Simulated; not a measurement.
# Pb4Br8, PBE: a self-consistent calculation at fixed positions

Program: an electronic-structure code (development build), plane waves with its own PAW datasets. The cell is disordered. It was generated, and needn't be a real material.

## Input

Lengths are in Å, energies in eV and positions fractional. Keys for the starting density, mixing and convergence are left out.

```yaml
crystal:
  lattice:
    - [6.557257, -0.244371, 0.024408]
    - [0.850744, 8.019533, -0.62001]
    - [1.817578, -0.603264, 7.609026]
  atoms:
    - { symbol: Pb, position: [0.186091, 0.575558, 0.231683] }
    - { symbol: Pb, position: [0.427706, 0.591987, 0.788418] }
    - { symbol: Pb, position: [0.439159, 0.261882, 0.399508] }
    - { symbol: Pb, position: [0.117583, 0.950494, 0.51801] }
    - { symbol: Br, position: [0.597097, 0.961753, 0.605143] }
    - { symbol: Br, position: [0.910206, 0.315339, 0.461043] }
    - { symbol: Br, position: [0.10141, 0.297003, 0.788995] }
    - { symbol: Br, position: [0.405754, 0.145649, 0.989917] }
    - { symbol: Br, position: [0.756585, 0.45617, 0.120054] }
    - { symbol: Br, position: [0.567903, 0.827744, 0.221058] }
    - { symbol: Br, position: [0.934073, 0.640009, 0.71344] }
    - { symbol: Br, position: [0.976026, 0.011543, 0.149955] }
kpoints:
  mp_grid: { grid: [3, 3, 3], shift: [0.0, 0.0, 0.5] }
magnetization:
  spin_polarized: false
scf:
  occupations: { method: fermi_dirac }
  lower_state_search: "off"
hamiltonian:
  pseudopotentials: { kind: paw }
  xc: pbe
basis:
  ecutwfc: 420
```

## Result

- Free energy: -69893.4099 eV per cell, -5824.4508 eV per atom (its zero depends on the PAW datasets)
- Energy extrapolated to zero smearing: -69893.2520 eV per cell
- Valence electrons: 112
- k-points at the start of the run: 14
- Spin: not polarised

Electrons near each atom are the smooth valence density's integral over a sphere (radii in Å: Pb 1.40, Br 1.40). The spheres may overlap, only waves up to 11 Å⁻¹ are summed, and the values aren't ionic charges.

| Atom | Electrons |
|---|---|
| Pb 1 | 11.75 |
| Pb 2 | 11.71 |
| Pb 3 | 11.75 |
| Pb 4 | 11.74 |
| Br 5 | 5.98 |
| Br 6 | 6.00 |
| Br 7 | 5.96 |
| Br 8 | 5.90 |
| Br 9 | 5.96 |
| Br 10 | 5.93 |
| Br 11 | 5.99 |
| Br 12 | 5.92 |

Long-wave Fourier components of the smooth valence density, as the integral over the cell of the density times exp(-iG·r), in electrons:

| h k l | d, Å | Re | Im |
|---|---|---|---|
| 0 1 0 | 7.982 | -5.75 | -3.09 |
| 0 0 1 | 7.538 | -13.0 | -6.83 |
| 1 0 0 | 6.340 | -2.13 | -16.9 |
| 0 1 -1 | 5.933 | -6.72 | 6.39 |
| 1 0 1 | 5.586 | -5.32 | 2.09 |
| 1 1 0 | 5.230 | 2.33 | 5.04 |
| 0 1 1 | 5.118 | -16.2 | 2.66 |
| 1 -1 0 | 4.736 | 2.70 | 0.00 |
| 1 -1 1 | 4.619 | -4.99 | 16.5 |
| 1 1 1 | 4.535 | 7.01 | -3.10 |
| 1 0 -1 | 4.348 | -3.45 | 5.08 |
| 1 1 -1 | 4.093 | -12.1 | -2.67 |
| 0 2 0 | 3.991 | 8.44 | -5.01 |
| 0 0 2 | 3.769 | -8.42 | -2.03 |

This state isn't known to be the ground state.
